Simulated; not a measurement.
# Ir4Sb4S4, r2SCAN: a self-consistent calculation at fixed positions

Program: an electronic-structure code (development build), plane waves with its own PAW datasets. The cell is strained, with displaced atoms. It was generated, and needn't be a real material.

## Input

Lengths are in Å, energies in eV and positions fractional. Keys for the starting density, mixing and convergence are left out.

```yaml
crystal:
  lattice:
    - [5.953103, -0.077309, -0.080381]
    - [-0.077309, 6.11663, 0.01441]
    - [-0.080381, 0.01441, 5.781051]
  atoms:
    - { symbol: Ir, position: [0.987405, 0.283336, 0.978127] }
    - { symbol: Ir, position: [0.008928, 0.763363, 0.491466] }
    - { symbol: Ir, position: [0.476812, 0.255498, 0.529087] }
    - { symbol: Ir, position: [0.503074, 0.709391, 0.007645] }
    - { symbol: Sb, position: [0.347334, 0.634697, 0.362378] }
    - { symbol: Sb, position: [0.61132, 0.401491, 0.885395] }
    - { symbol: Sb, position: [0.129252, 0.653442, 0.869821] }
    - { symbol: Sb, position: [0.906192, 0.363909, 0.391378] }
    - { symbol: S, position: [0.62047, 0.886646, 0.649829] }
    - { symbol: S, position: [0.353333, 0.119549, 0.128933] }
    - { symbol: S, position: [0.86338, 0.879005, 0.124582] }
    - { symbol: S, position: [0.15106, 0.140202, 0.639974] }
kpoints:
  mp_grid: { grid: [3, 3, 3], shift: [0.5, 0.0, 0.0] }
magnetization:
  spin_polarized: false
scf:
  occupations: { method: gaussian, width: 0.0225 }
  lower_state_search: "off"
hamiltonian:
  pseudopotentials: { kind: paw }
  xc: r2scan
basis:
  ecutwfc: 500
```

## Result

- Free energy: -77414.5863 eV per cell, -6451.2155 eV per atom (its zero depends on the PAW datasets)
- Energy extrapolated to zero smearing: -77414.5863 eV per cell
- Valence electrons: 152
- k-points at the start of the run: 14
- Spin: not polarised

Electrons near each atom are the smooth valence density's integral over a sphere (radii in Å: Ir 1.40, Sb 1.40, S 1.32). The spheres may overlap, only waves up to 11 Å⁻¹ are summed, and the values aren't ionic charges.

| Atom | Electrons |
|---|---|
| Ir 1 | 16.40 |
| Ir 2 | 16.50 |
| Ir 3 | 16.46 |
| Ir 4 | 16.94 |
| Sb 5 | 13.67 |
| Sb 6 | 14.04 |
| Sb 7 | 13.68 |
| Sb 8 | 13.37 |
| S 9 | 5.39 |
| S 10 | 5.36 |
| S 11 | 5.48 |
| S 12 | 5.78 |

Long-wave Fourier components of the smooth valence density, as the integral over the cell of the density times exp(-iG·r), in electrons:

| h k l | d, Å | Re | Im |
|---|---|---|---|
| 0 1 0 | 6.115 | -27.0 | 2.24 |
| 1 0 0 | 5.950 | 1.86 | -6.67 |
| 0 0 1 | 5.779 | 1.09 | 3.83 |
| 1 -1 0 | 4.320 | -11.4 | 0.52 |
| 1 1 0 | 4.211 | 15.8 | 0.16 |
| 0 1 1 | 4.209 | -2.40 | 2.17 |
| 1 0 -1 | 4.203 | -2.61 | 7.43 |
| 0 1 -1 | 4.191 | -10.7 | 3.24 |
| 1 0 1 | 4.090 | -5.75 | 2.86 |
| 1 -1 -1 | 3.499 | -10.0 | 22.3 |
| 1 1 -1 | 3.430 | 12.5 | -27.4 |
| 1 -1 1 | 3.423 | 14.4 | 25.3 |
| 1 1 1 | 3.377 | -3.97 | -27.4 |
| 0 2 0 | 3.058 | -40.7 | 1.61 |

This state isn't known to be the ground state.
